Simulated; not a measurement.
# Si2Mo2PrC, r2SCAN: a self-consistent calculation at fixed positions

Program: an electronic-structure code (development build), plane waves with its own PAW datasets. The cell is a slab in vacuum. It was generated, and needn't be a real material.

## Input

Lengths are in Å, energies in eV and positions fractional. Keys for the starting density, mixing and convergence are left out.

```yaml
crystal:
  lattice:
    - [4.287585, 0.0, 0.0]
    - [0.006912, 4.044465, 0.0]
    - [0.0, 0.0, 21.09922412]
  atoms:
    - { symbol: Si, position: [0.510903, 0.496295, 0.53866148] }
    - { symbol: Si, position: [0.52341, 0.496509, 0.40285842] }
    - { symbol: Mo, position: [0.025906, 0.50566, 0.46417839] }
    - { symbol: Mo, position: [0.512735, 0.007886, 0.47168165] }
    - { symbol: Pr, position: [0.037368, 0.986406, 0.59714159] }
    - { symbol: C, position: [0.99015, 0.94888, 0.47454697] }
kpoints:
  mp_grid: { grid: [4, 5, 1], shift: [0.5, 0.0, 0.0] }
magnetization:
  spin_polarized: false
scf:
  occupations: { method: fermi_dirac }
  lower_state_search: standard
hamiltonian:
  pseudopotentials: { kind: paw }
  xc: r2scan
efield:
  axis: 3
  dipole_correction: true
  amplitude: -0.024
basis:
  ecutwfc: 500
```

## Result

- Free energy: -18410.7625 eV per cell, -3068.4604 eV per atom (its zero depends on the PAW datasets)
- Energy extrapolated to zero smearing: -18410.5482 eV per cell
- Valence electrons: 53
- k-points at the start of the run: 10
- Spin: not polarised

Electrons near each atom are the smooth valence density's integral over a sphere (radii in Å: Si 1.40, Mo 1.40, Pr 1.40, C 1.06). The spheres may overlap, only waves up to 11 Å⁻¹ are summed, and the values aren't ionic charges.

| Atom | Electrons |
|---|---|
| Si 1 | 3.60 |
| Si 2 | 3.48 |
| Mo 3 | 13.24 |
| Mo 4 | 13.09 |
| Pr 5 | 10.39 |
| C 6 | 4.14 |

Long-wave Fourier components of the smooth valence density, as its integral over the cell times exp(-iG·r), in electrons:

| h k l | d, Å | Re | Im |
|---|---|---|---|
| 0 0 1 | 21.099 | -48.4 | -0.19 |
| 0 0 2 | 10.550 | 36.6 | 2.08 |
| 0 0 3 | 7.033 | -22.5 | -6.12 |
| 0 0 4 | 5.275 | 10.7 | 11.4 |
| 1 0 0 | 4.288 | 6.55 | -2.11 |
| 0 0 5 | 4.220 | -3.36 | -16.5 |
| 1 0 1 | 4.202 | -4.45 | 5.81 |
| 1 0 -1 | 4.202 | -6.44 | -2.23 |
| 0 1 0 | 4.045 | 6.54 | 1.40 |
| 0 1 1 | 3.972 | -5.86 | 3.55 |
| 0 1 -1 | 3.972 | -5.38 | -6.07 |
| 1 0 2 | 3.972 | 1.06 | -6.92 |
| 1 0 -2 | 3.972 | 4.07 | 5.01 |
| 0 1 2 | 3.776 | 3.59 | -6.52 |

This state isn't known to be the ground state.
